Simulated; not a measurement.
# PPb2, PBE: a self-consistent calculation at fixed positions

Program: an electronic-structure code (development build), plane waves with its own PAW datasets. The cell is a known structure type with other elements put in, then strained and with its atoms displaced. It was generated, and needn't be a real material.

## Input

Lengths are in Å, energies in eV and positions fractional. Keys for the starting density, mixing and convergence are left out.

```yaml
crystal:
  lattice:
    - [-0.077093, 3.119117, 3.233067]
    - [3.479066, -0.208144, 3.364119]
    - [3.291631, 3.062735, -0.02071]
  atoms:
    - { symbol: P, position: [0.994147, 0.962399, 0.03412] }
    - { symbol: Pb, position: [0.240579, 0.314157, 0.214884] }
    - { symbol: Pb, position: [0.70986, 0.754966, 0.774765] }
kpoints:
  mp_grid: { grid: [5, 5, 5], shift: [0.5, 0.0, 0.5] }
magnetization:
  spin_polarized: false
scf:
  occupations: { method: fermi_dirac }
  lower_state_search: "off"
hamiltonian:
  pseudopotentials: { kind: paw }
  xc: pbe
basis:
  ecutwfc: 420
```

## Result

- Free energy: -24566.8979 eV per cell, -8188.9660 eV per atom (its zero depends on the PAW datasets)
- Energy extrapolated to zero smearing: -24566.8727 eV per cell
- Valence electrons: 33
- k-points at the start of the run: 63
- Spin: not polarised

Electrons near each atom are the smooth valence density's integral over a sphere (radii in Å: P 1.39, Pb 1.40). The spheres may overlap, only waves up to 11 Å⁻¹ are summed, and the values aren't ionic charges.

| Atom | Electrons |
|---|---|
| P 1 | 4.50 |
| Pb 2 | 12.12 |
| Pb 3 | 12.13 |

Long-wave Fourier components of the smooth valence density, as its integral over the cell times exp(-iG·r), in electrons:

| h k l | d, Å | Re | Im |
|---|---|---|---|
| 0 1 0 | 4.019 | -0.67 | 1.42 |
| 1 0 0 | 3.812 | 0.93 | -0.17 |
| 0 0 1 | 3.732 | 5.95 | -0.45 |
| 1 1 1 | 3.691 | 4.28 | 0.10 |
| 0 1 1 | 3.414 | -14.3 | 3.14 |
| 1 1 0 | 3.305 | -13.7 | 1.53 |
| 1 0 1 | 3.185 | -13.6 | -3.29 |
| 1 -1 0 | 2.426 | 11.6 | 3.97 |
| 1 2 1 | 2.411 | 11.6 | -2.39 |
| 0 1 -1 | 2.347 | 10.6 | -2.15 |
| 1 0 -1 | 2.340 | 11.2 | 1.50 |
| 2 1 1 | 2.244 | 10.7 | 1.34 |
| 1 1 2 | 2.243 | 10.9 | -0.07 |
| 0 2 1 | 2.115 | 1.99 | -0.55 |

This state isn't known to be the ground state.
